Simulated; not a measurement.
# Zr2Al4, a composed functional: a self-consistent calculation at fixed positions

Program: an electronic-structure code (development build), plane waves with its own PAW datasets. The cell is a known structure type with other elements put in, at an estimated volume, with no exact symmetry. It was generated, and needn't be a real material.

## Input

Lengths are in Å, energies in eV and positions fractional. Keys for the starting density, mixing and convergence are left out.

```yaml
crystal:
  lattice:
    - [0.08724042, 3.70386699, 3.53232367]
    - [3.75342107, 0.1040253, 3.5155398]
    - [3.79676427, 3.73042531, 0.0606821]
  atoms:
    - { symbol: Zr, position: [0.001421, 0.949112, 0.02231] }
    - { symbol: Zr, position: [0.236578, 0.297686, 0.179283] }
    - { symbol: Al, position: [0.643132, 0.634832, 0.588715] }
    - { symbol: Al, position: [0.145722, 0.616974, 0.623117] }
    - { symbol: Al, position: [0.676665, 0.577939, 0.125473] }
    - { symbol: Al, position: [0.623519, 0.137587, 0.624207] }
kpoints:
  mp_grid: { grid: [4, 5, 4], shift: [0.5, 0.0, 0.0] }
magnetization:
  spin_polarized: false
scf:
  occupations: { method: fermi_dirac, width: 0.1011 }
  lower_state_search: "off"
hamiltonian:
  pseudopotentials: { kind: paw }
  xc: { exchange: r2scan, correlation: pbesol }
basis:
  ecutwfc: 500
```

## Result

- Free energy: -10574.8534 eV per cell, -1762.4756 eV per atom (its zero depends on the PAW datasets)
- Energy extrapolated to zero smearing: -10574.8147 eV per cell
- Valence electrons: 36
- k-points at the start of the run: 40
- Spin: not polarised

Electrons near each atom are the smooth valence density's integral over a sphere (radii in Å: Zr 1.40, Al 1.40). The spheres may overlap, only waves up to 11 Å⁻¹ are summed, and the values aren't ionic charges.

| Atom | Electrons |
|---|---|
| Zr 1 | 10.24 |
| Zr 2 | 10.31 |
| Al 3 | 2.62 |
| Al 4 | 2.63 |
| Al 5 | 2.69 |
| Al 6 | 2.60 |

Long-wave Fourier components of the smooth valence density, as its integral over the cell times exp(-iG·r), in electrons:

| h k l | d, Å | Re | Im |
|---|---|---|---|
| 1 1 1 | 4.282 | 4.01 | 7.76 |
| 0 0 1 | 4.185 | 9.51 | -6.89 |
| 1 0 0 | 4.152 | 7.25 | -6.01 |
| 0 1 0 | 4.125 | 3.03 | -3.68 |
| 0 1 1 | 3.729 | -0.03 | 0.20 |
| 1 0 1 | 3.663 | 1.61 | -4.93 |
| 1 1 0 | 3.493 | -0.24 | 3.71 |
| 1 1 2 | 2.660 | 9.01 | 3.23 |
| 1 -1 0 | 2.569 | 8.89 | 0.12 |
| 1 2 1 | 2.564 | 8.94 | 2.03 |
| 2 1 1 | 2.555 | 9.21 | 2.22 |
| 1 0 -1 | 2.535 | 9.06 | -1.03 |
| 0 1 -1 | 2.501 | 7.47 | -1.14 |
| 1 2 2 | 2.265 | 5.12 | -2.36 |

This state isn't known to be the ground state.
